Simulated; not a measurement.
# Br2Bi4O8Yb2, a composed functional: a self-consistent calculation at fixed positions

Program: an electronic-structure code (development build), plane waves with its own PAW datasets. The cell is a slab in vacuum. It was generated, and needn't be a real material.

## Input

Lengths are in Å, energies in eV and positions fractional. Keys for the starting density, mixing and convergence are left out.

```yaml
crystal:
  lattice:
    - [3.658525, 0.0, 0.0]
    - [0.1204, 9.320576, 0.0]
    - [0.0, 0.0, 15.058607]
  atoms:
    - { symbol: Br, position: [0.998451, 0.495333, 0.191393] }
    - { symbol: Br, position: [0.004365, 0.469679, 0.4356] }
    - { symbol: Bi, position: [0.503629, 0.71947, 0.063464] }
    - { symbol: Bi, position: [0.517482, 0.705298, 0.312658] }
    - { symbol: Bi, position: [0.513231, 0.269337, 0.061019] }
    - { symbol: Bi, position: [0.486719, 0.245102, 0.312084] }
    - { symbol: O, position: [0.99621, 0.846245, 0.063823] }
    - { symbol: O, position: [0.983344, 0.834902, 0.315064] }
    - { symbol: O, position: [0.499264, 0.838714, 0.192511] }
    - { symbol: O, position: [0.504696, 0.818679, 0.435294] }
    - { symbol: O, position: [0.008282, 0.148929, 0.067371] }
    - { symbol: O, position: [0.974769, 0.125854, 0.315667] }
    - { symbol: O, position: [0.480538, 0.140065, 0.189182] }
    - { symbol: O, position: [0.508082, 0.119331, 0.43831] }
    - { symbol: Yb, position: [0.012166, 0.985906, 0.187217] }
    - { symbol: Yb, position: [0.98365, 0.973666, 0.43902] }
kpoints:
  mp_grid: { grid: [5, 2, 1], shift: [0.5, 0.5, 0.0] }
magnetization:
  spin_polarized: false
scf:
  occupations: { method: fermi_dirac }
  lower_state_search: "off"
hamiltonian:
  pseudopotentials: { kind: paw }
  xc:
    exchange: { pbe: { weight: 1.0, kappa: 0.542, mu: 0.2077 } }
    correlation: lyp
basis:
  ecutwfc: 420
```

## Result

- Free energy: -86982.2627 eV per cell, -5436.3914 eV per atom (its zero depends on the PAW datasets)
- Energy extrapolated to zero smearing: -86982.0002 eV per cell
- Valence electrons: 170
- k-points at the start of the run: 5
- Spin: not polarised

Electrons near each atom are the smooth valence density's integral over a sphere (radii in Å: Br 1.40, Bi 1.40, O 0.95, Yb 1.40). The spheres may overlap, only waves up to 11 Å⁻¹ are summed, and the values aren't ionic charges.

| Atom | Electrons |
|---|---|
| Br 1 | 6.06 |
| Br 2 | 5.97 |
| Bi 3 | 12.74 |
| Bi 4 | 12.90 |
| Bi 5 | 12.76 |
| Bi 6 | 12.94 |
| O 7 | 5.65 |
| O 8 | 5.74 |
| O 9 | 5.72 |
| O 10 | 5.62 |
| O 11 | 5.65 |
| O 12 | 5.77 |
| O 13 | 5.74 |
| O 14 | 5.61 |
| Yb 15 | 22.21 |
| Yb 16 | 22.08 |

Long-wave Fourier components of the smooth valence density, as its integral over the cell times exp(-iG·r), in electrons:

| h k l | d, Å | Re | Im |
|---|---|---|---|
| 0 0 1 | 15.059 | -1.62 | -109 |
| 0 1 0 | 9.321 | 52.2 | 6.42 |
| 0 1 1 | 7.925 | -7.11 | -37.0 |
| 0 1 -1 | 7.925 | -15.1 | 31.1 |
| 0 0 2 | 7.529 | -0.25 | 0.42 |
| 0 1 2 | 5.857 | -2.10 | 0.85 |
| 0 1 -2 | 5.857 | 1.01 | 0.21 |
| 0 0 3 | 5.019 | -3.77 | -37.9 |
| 0 2 0 | 4.660 | -5.98 | 1.53 |
| 0 2 1 | 4.452 | -25.0 | -0.50 |
| 0 2 -1 | 4.452 | -22.1 | -6.91 |
| 0 1 3 | 4.419 | -21.3 | -15.4 |
| 0 1 -3 | 4.419 | -25.9 | 9.88 |
| 0 2 2 | 3.963 | -0.48 | 6.10 |

This state isn't known to be the ground state.
